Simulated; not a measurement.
# Co2Lu, a composed functional: a self-consistent calculation at fixed positions

Program: an electronic-structure code (development build), plane waves with its own PAW datasets. The cell is a known structure type with other elements put in, at an estimated volume. It was generated, and needn't be a real material.

## Input

Lengths are in Å, energies in eV and positions fractional. Keys for the starting density, mixing and convergence are left out.

```yaml
crystal:
  lattice:
    - [3.516287, 0.0, 0.0]
    - [-1.758144, 3.045195, 0.0]
    - [0.0, 0.0, 4.016926]
  atoms:
    - { symbol: Co, position: [0.3333, 0.6667, 0.5] }
    - { symbol: Co, position: [0.6666, 0.3333, 0.5] }
    - { symbol: Lu, position: [0.0, 0.0, 0.0] }
kpoints:
  mp_grid: { grid: [4, 4, 3], shift: [0, 0, 0] }
magnetization:
  spin_polarized: false
scf:
  occupations: { method: fermi_dirac }
hamiltonian:
  pseudopotentials: { kind: paw }
  xc:
    exchange: hjs_pbesol
    correlation: pbesol
    exx: { coeff: 0.216, omega: 0.256 }
basis:
  ecutwfc: 420
```

## Result

The hybrid ran on the mesh above. Its free energy and density were then corrected to a 6×6×5 mesh, by adding the change that a PBEsol run showed between the two meshes.

- Free energy: -24835.7873 eV per cell, -8278.5958 eV per atom (its zero depends on the PAW datasets)
- Valence electrons: 59
- k-points at the start of the run: 14
- Spin: not polarised

Electrons near each atom are the smooth valence density's integral over a sphere (radii in Å: Co 1.39, Lu 1.40). The spheres may overlap, only waves up to 11 Å⁻¹ are summed, and the values aren't ionic charges.

| Atom | Electrons |
|---|---|
| Co 1 | 17.83 |
| Co 2 | 17.83 |
| Lu 3 | 22.86 |

Long-wave Fourier components of the smooth valence density, as the integral over the cell of the density times exp(-iG·r), in electrons:

| h k l | d, Å | Re | Im |
|---|---|---|---|
| 0 0 1 | 4.017 | -8.78 | 0.00 |
| 0 1 0 | 3.045 | 4.63 | 0.00 |
| 1 0 0 | 3.045 | 4.62 | 0.00 |
| 1 -1 0 | 3.045 | 4.62 | 0.00 |
| 0 1 1 | 2.427 | 26.0 | 0.00 |
| 0 1 -1 | 2.427 | 26.0 | 0.00 |
| 1 0 1 | 2.427 | 26.0 | 0.00 |
| 1 0 -1 | 2.427 | 26.0 | 0.00 |
| 1 -1 1 | 2.427 | 26.0 | 0.00 |
| 1 -1 -1 | 2.427 | 26.0 | 0.00 |
| 0 0 2 | 2.009 | 31.6 | 0.00 |
| 1 -2 0 | 1.758 | 27.8 | 0.01 |
| 1 1 0 | 1.758 | 27.8 | 0.01 |
| 2 -1 0 | 1.758 | 27.8 | 0.01 |

This state isn't known to be the ground state. Spin polarisation was switched off, and a magnetic state may lie much lower.
